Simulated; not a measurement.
# Mo2Fe4, BLYP: a self-consistent calculation at fixed positions

Program: an electronic-structure code (development build), plane waves with its own PAW datasets. The cell is a known structure type with other elements put in, at an estimated volume. It was generated, and needn't be a real material.

## Input

Lengths are in Å, energies in eV and positions fractional. Keys for the starting density, mixing and convergence are left out.

```yaml
crystal:
  lattice:
    - [0.0, 3.471571, 3.471571]
    - [3.471571, 0.0, 3.471571]
    - [3.471571, 3.471571, 0.0]
  atoms:
    - { symbol: Mo, position: [0.0, 0.0, 0.0] }
    - { symbol: Mo, position: [0.25, 0.25, 0.25] }
    - { symbol: Fe, position: [0.625, 0.625, 0.625] }
    - { symbol: Fe, position: [0.125, 0.625, 0.625] }
    - { symbol: Fe, position: [0.625, 0.625, 0.125] }
    - { symbol: Fe, position: [0.625, 0.125, 0.625] }
kpoints:
  mp_grid: { grid: [5, 5, 5], shift: [0.0, 0.0, 0.0] }
magnetization:
  spin_polarized: false
scf:
  occupations: { method: fermi_dirac }
  lower_state_search: "off"
hamiltonian:
  pseudopotentials: { kind: paw }
  xc: blyp
basis:
  ecutwfc: 420
```

## Result

- Free energy: -27889.8082 eV per cell, -4648.3014 eV per atom (its zero depends on the PAW datasets)
- Energy extrapolated to zero smearing: -27889.5833 eV per cell
- Valence electrons: 92
- k-points at the start of the run: 10
- Spin: not polarised

Electrons near each atom are the smooth valence density's integral over a sphere (radii in Å: Mo 1.40, Fe 1.40). The spheres may overlap, only waves up to 11 Å⁻¹ are summed, and the values aren't ionic charges.

| Atom | Electrons |
|---|---|
| Mo 1 | 12.40 |
| Mo 2 | 12.40 |
| Fe 3 | 16.00 |
| Fe 4 | 16.00 |
| Fe 5 | 16.00 |
| Fe 6 | 16.00 |

Long-wave Fourier components of the smooth valence density, as its integral over the cell times exp(-iG·r), in electrons:

| h k l | d, Å | Re | Im |
|---|---|---|---|
| 0 1 0 | 4.009 | -8.74 | 8.74 |
| 1 0 0 | 4.009 | -8.74 | 8.74 |
| 1 1 1 | 4.009 | -8.74 | -8.74 |
| 0 0 1 | 4.009 | -8.74 | 8.74 |
| 1 2 1 | 2.455 | 12.0 | 0.00 |
| 2 1 1 | 2.455 | 12.0 | 0.00 |
| 0 1 -1 | 2.455 | 12.0 | 0.00 |
| 1 0 -1 | 2.455 | 12.0 | 0.00 |
| 1 1 2 | 2.455 | 12.0 | 0.00 |
| 1 -1 0 | 2.455 | 12.0 | 0.00 |
| 0 2 1 | 2.093 | 17.0 | 17.0 |
| 1 1 -1 | 2.093 | 17.0 | -17.0 |
| 1 2 0 | 2.093 | 17.0 | 17.0 |
| 2 0 1 | 2.093 | 17.0 | 17.0 |

This state isn't known to be the ground state.
